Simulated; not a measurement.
# Cu5Ho, a composed functional: a self-consistent calculation at fixed positions

Program: an electronic-structure code (development build), plane waves with its own PAW datasets. The cell is a known structure type with other elements put in, then strained and with its atoms displaced. It was generated, and needn't be a real material.

## Input

Lengths are in Å, energies in eV and positions fractional. Keys for the starting density, mixing and convergence are left out.

```yaml
crystal:
  lattice:
    - [2.513998, 4.351179, 0.001567]
    - [-2.513721, 4.351019, -0.002012]
    - [0.002957, -0.000212, 4.150962]
  atoms:
    - { symbol: Cu, position: [0.337855, 0.320128, 0.021327] }
    - { symbol: Cu, position: [0.672099, 0.608649, 0.987151] }
    - { symbol: Cu, position: [0.517292, 0.468549, 0.51273] }
    - { symbol: Cu, position: [0.553676, 0.964658, 0.569382] }
    - { symbol: Cu, position: [0.973742, 0.523812, 0.476386] }
    - { symbol: Ho, position: [0.025702, 0.972718, 0.990235] }
kpoints:
  mp_grid: { grid: [4, 4, 4], shift: [0.0, 0.0, 0.5] }
magnetization:
  spin_polarized: false
scf:
  occupations: { method: fermi_dirac, width: 0.0159 }
  lower_state_search: "off"
hamiltonian:
  pseudopotentials: { kind: paw }
  xc: { exchange: { rpbe: 0.89, pbe: 0.11 }, correlation: lyp }
basis:
  ecutwfc: 420
```

## Result

- Free energy: -44468.4728 eV per cell, -7411.4121 eV per atom (its zero depends on the PAW datasets)
- Energy extrapolated to zero smearing: -44468.4534 eV per cell
- Valence electrons: 116
- k-points at the start of the run: 32
- Spin: not polarised

Electrons near each atom are the smooth valence density's integral over a sphere (radii in Å: Cu 1.40, Ho 1.40). The spheres may overlap, only waves up to 11 Å⁻¹ are summed, and the values aren't ionic charges.

| Atom | Electrons |
|---|---|
| Cu 1 | 18.66 |
| Cu 2 | 18.79 |
| Cu 3 | 18.75 |
| Cu 4 | 18.74 |
| Cu 5 | 18.78 |
| Ho 6 | 18.98 |

Long-wave Fourier components of the smooth valence density, as the integral over the cell of the density times exp(-iG·r), in electrons:

| h k l | d, Å | Re | Im |
|---|---|---|---|
| 1 0 0 | 4.354 | -16.0 | 7.89 |
| 0 1 0 | 4.353 | -20.1 | 1.16 |
| 1 1 0 | 4.351 | -12.2 | 0.93 |
| 0 0 1 | 4.151 | 1.46 | 5.95 |
| 0 1 -1 | 3.006 | 15.1 | -11.6 |
| 1 0 1 | 3.006 | 7.31 | -17.9 |
| 1 1 -1 | 3.004 | 14.1 | -3.50 |
| 1 1 1 | 3.003 | 17.9 | -5.76 |
| 1 0 -1 | 3.002 | 16.1 | -2.16 |
| 0 1 1 | 3.002 | 8.10 | 3.96 |
| 1 -1 0 | 2.514 | 25.5 | -11.6 |
| 2 1 0 | 2.513 | 23.3 | -5.48 |
| 1 2 0 | 2.513 | 22.2 | 5.53 |
| 2 0 0 | 2.177 | 30.3 | -8.78 |

This state isn't known to be the ground state. Spin polarisation was switched off, and a magnetic state may lie much lower.
